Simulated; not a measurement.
# SnCoO4Br2, ωPBEh: a self-consistent calculation at fixed positions

Program: an electronic-structure code (development build), plane waves with its own PAW datasets. The cell is a known structure type with other elements put in, at an estimated volume. It was generated, and needn't be a real material.

## Input

Lengths are in Å, energies in eV and positions fractional. Keys for the starting density, mixing and convergence are left out.

```yaml
crystal:
  lattice:
    - [0.0, 5.161571, 0.0]
    - [5.161571, 0.0, 0.0]
    - [2.580785, 2.580785, -5.160518]
  atoms:
    - { symbol: Sn, position: [0.5, 0.5, 0.0] }
    - { symbol: Co, position: [0.0, 0.0, 0.0] }
    - { symbol: O, position: [0.3753, 0.3753, 0.7336] }
    - { symbol: O, position: [0.6247, 0.1089, 0.2664] }
    - { symbol: O, position: [0.8911, 0.8911, 0.7336] }
    - { symbol: O, position: [0.1089, 0.6247, 0.2664] }
    - { symbol: Br, position: [0.75, 0.25, 0.5] }
    - { symbol: Br, position: [0.25, 0.75, 0.5] }
kpoints:
  mp_grid: { grid: [2, 2, 2], shift: [0, 0, 0] }
magnetization:
  spin_polarized: false
scf:
  occupations: { method: fermi_dirac }
hamiltonian:
  pseudopotentials: { kind: paw }
  xc: wpbeh
basis:
  ecutwfc: 420
```

## Result

The hybrid ran on the mesh above. Its free energy and density were then corrected to a 4×4×4 mesh, by adding the change that a PBE run showed between the two meshes.

- Free energy: -18970.0925 eV per cell, -2371.2616 eV per atom (its zero depends on the PAW datasets)
- Valence electrons: 69
- k-points at the start of the run: 4
- Spin: not polarised

Electrons near each atom are the smooth valence density's integral over a sphere (radii in Å: Sn 1.40, Co 1.39, O 0.95, Br 1.40). The spheres may overlap, only waves up to 11 Å⁻¹ are summed, and the values aren't ionic charges.

| Atom | Electrons |
|---|---|
| Sn 1 | 11.97 |
| Co 2 | 15.94 |
| O 3 | 5.49 |
| O 4 | 5.49 |
| O 5 | 5.49 |
| O 6 | 5.49 |
| Br 7 | 5.94 |
| Br 8 | 5.94 |

Long-wave Fourier components of the smooth valence density, as its integral over the cell times exp(-iG·r), in electrons:

| h k l | d, Å | Re | Im |
|---|---|---|---|
| 0 0 1 | 5.160 | 13.9 | 0.00 |
| 0 1 0 | 4.617 | 4.76 | 0.00 |
| 1 0 0 | 4.617 | 4.76 | 0.00 |
| 0 1 1 | 4.617 | 4.76 | 0.00 |
| 1 0 1 | 4.617 | 4.76 | 0.00 |
| 1 -1 0 | 3.650 | 15.6 | 0.00 |
| 1 1 1 | 3.650 | 15.6 | 0.00 |
| 1 1 0 | 2.980 | 25.8 | 17.5 |
| 1 1 2 | 2.980 | 25.8 | -17.5 |
| 1 -1 1 | 2.980 | 25.8 | 17.5 |
| 1 -1 -1 | 2.980 | 25.8 | -17.5 |
| 0 1 -1 | 2.863 | 3.79 | 0.00 |
| 1 0 -1 | 2.863 | 3.79 | 0.00 |
| 0 1 2 | 2.863 | 3.79 | 0.00 |

A later search on this cell and these settings reached a state 115 meV per atom lower, so the state above isn't the ground state.
